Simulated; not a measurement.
# Sb4Ce4Te4, PBE: a self-consistent calculation at fixed positions

Program: an electronic-structure code (development build), plane waves with its own PAW datasets. The cell is a crystal's, with a point defect. It was generated, and needn't be a real material.

## Input

Lengths are in Å, energies in eV and positions fractional. Keys for the starting density, mixing and convergence are left out.

```yaml
crystal:
  lattice:
    - [19.118763, 0.439585, 0.21011]
    - [0.100475, 4.302179, -0.000536]
    - [0.048179, -0.000538, 4.384471]
  atoms:
    - { symbol: Sb, position: [0.500154, 0.822476, 0.318814] }
    - { symbol: Sb, position: [0.015336, 0.236384, 0.804848] }
    - { symbol: Sb, position: [0.998053, 0.73807, 0.228488] }
    - { symbol: Sb, position: [0.490835, 0.201595, 0.668842] }
    - { symbol: Ce, position: [0.360328, 0.293446, 0.161364] }
    - { symbol: Ce, position: [0.145546, 0.746328, 0.826325] }
    - { symbol: Te, position: [0.87196, 0.208897, 0.261668] }
    - { symbol: Ce, position: [0.636065, 0.774079, 0.775389] }
    - { symbol: Te, position: [0.180312, 0.209681, 0.270444] }
    - { symbol: Te, position: [0.310485, 0.75277, 0.777537] }
    - { symbol: Ce, position: [0.669921, 0.275933, 0.287035] }
    - { symbol: Te, position: [0.810867, 0.787436, 0.732297] }
kpoints:
  mp_grid: { grid: [1, 4, 4], shift: [0.5, 0.0, 0.0] }
magnetization:
  spin_polarized: false
scf:
  occupations: { method: fermi_dirac }
  lower_state_search: "off"
hamiltonian:
  pseudopotentials: { kind: paw }
  xc: pbe
basis:
  ecutwfc: 420
```

## Result

- Free energy: -80163.1054 eV per cell, -6680.2588 eV per atom (its zero depends on the PAW datasets)
- Energy extrapolated to zero smearing: -80162.6079 eV per cell
- Valence electrons: 172
- k-points at the start of the run: 10
- Spin: not polarised

Electrons near each atom are the smooth valence density's integral over a sphere (radii in Å: Sb 1.40, Ce 1.40, Te 1.40). The spheres may overlap, only waves up to 11 Å⁻¹ are summed, and the values aren't ionic charges.

| Atom | Electrons |
|---|---|
| Sb 1 | 13.47 |
| Sb 2 | 13.12 |
| Sb 3 | 13.07 |
| Sb 4 | 13.49 |
| Ce 5 | 9.38 |
| Ce 6 | 9.38 |
| Te 7 | 13.95 |
| Ce 8 | 9.54 |
| Te 9 | 14.24 |
| Te 10 | 14.30 |
| Ce 11 | 9.47 |
| Te 12 | 13.96 |

Long-wave Fourier components of the smooth valence density, as the integral over the cell of the density times exp(-iG·r), in electrons:

| h k l | d, Å | Re | Im |
|---|---|---|---|
| 1 0 0 | 19.100 | 3.97 | -4.19 |
| 2 0 0 | 9.550 | 12.0 | 3.85 |
| 3 0 0 | 6.367 | -7.37 | 3.80 |
| 4 0 0 | 4.775 | 7.03 | -4.51 |
| 0 0 1 | 4.384 | 0.16 | -0.50 |
| 0 1 0 | 4.299 | 15.3 | 0.17 |
| 1 0 1 | 4.293 | 13.2 | -15.7 |
| 1 0 -1 | 4.252 | 12.0 | -1.61 |
| 1 1 0 | 4.236 | -5.38 | -2.00 |
| 1 -1 0 | 4.153 | -0.31 | 7.85 |
| 2 0 1 | 4.018 | -4.76 | -7.55 |
| 2 1 0 | 3.990 | 4.26 | -6.12 |
| 2 0 -1 | 3.951 | -5.27 | 8.07 |
| 2 -1 0 | 3.854 | 5.55 | 8.16 |

This state isn't known to be the ground state. Spin polarisation was switched off, and a magnetic state may lie much lower.
